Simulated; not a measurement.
# Ga2Se4Cd, BLYP: a self-consistent calculation at fixed positions

Program: an electronic-structure code (development build), plane waves with its own PAW datasets. The cell is a known structure type with other elements put in, then strained and with its atoms displaced. It was generated, and needn't be a real material.

## Input

Lengths are in Å, energies in eV and positions fractional. Keys for the starting density, mixing and convergence are left out.

```yaml
crystal:
  lattice:
    - [-0.039442, 5.699611, -0.066474]
    - [5.709614, -0.039442, 0.093438]
    - [2.746962, 2.892779, -5.326328]
  atoms:
    - { symbol: Ga, position: [0.725688, 0.250658, 0.51667] }
    - { symbol: Se, position: [0.378414, 0.384947, 0.731053] }
    - { symbol: Se, position: [0.626601, 0.112082, 0.262318] }
    - { symbol: Se, position: [0.882195, 0.881015, 0.748144] }
    - { symbol: Se, position: [0.131307, 0.635882, 0.24699] }
    - { symbol: Ga, position: [0.514081, 0.50382, 0.991922] }
    - { symbol: Cd, position: [0.987191, 0.989188, 0.015994] }
kpoints:
  mp_grid: { grid: [4, 4, 4], shift: [0.0, 0.0, 0.0] }
magnetization:
  spin_polarized: false
scf:
  occupations: { method: tetrahedron }
  lower_state_search: "off"
hamiltonian:
  pseudopotentials: { kind: paw }
  xc: blyp
basis:
  ecutwfc: 420
```

## Result

- Free energy: -37779.0792 eV per cell, -5397.0113 eV per atom (its zero depends on the PAW datasets)
- Valence electrons: 110
- k-points at the start of the run: 36
- Spin: not polarised

Electrons near each atom are the smooth valence density's integral over a sphere (radii in Å: Ga 1.40, Se 1.40, Cd 1.40). The spheres may overlap, only waves up to 11 Å⁻¹ are summed, and the values aren't ionic charges.

| Atom | Electrons |
|---|---|
| Ga 1 | 12.24 |
| Se 2 | 15.21 |
| Se 3 | 15.22 |
| Se 4 | 15.16 |
| Se 5 | 15.14 |
| Ga 6 | 12.04 |
| Cd 7 | 19.18 |

Long-wave Fourier components of the smooth valence density, as its integral over the cell times exp(-iG·r), in electrons:

| h k l | d, Å | Re | Im |
|---|---|---|---|
| 0 0 1 | 5.337 | 14.6 | -0.08 |
| 0 1 0 | 5.102 | 7.12 | -7.88 |
| 1 0 1 | 5.075 | 8.33 | -10.3 |
| 1 0 0 | 4.979 | 4.18 | 12.7 |
| 0 1 1 | 4.966 | 8.40 | 10.4 |
| 1 -1 0 | 4.059 | 15.8 | -0.86 |
| 1 1 1 | 4.006 | 15.5 | -1.08 |
| 1 -1 1 | 3.294 | 32.7 | 45.1 |
| 1 1 0 | 3.214 | 34.8 | 47.9 |
| 1 1 2 | 3.193 | 32.0 | -46.7 |
| 1 -1 -1 | 3.171 | 31.0 | -42.3 |
| 0 1 -1 | 3.064 | 2.62 | 14.7 |
| 1 0 2 | 3.050 | 1.56 | 7.71 |
| 1 0 -1 | 2.987 | 8.30 | -5.28 |

This state isn't known to be the ground state.
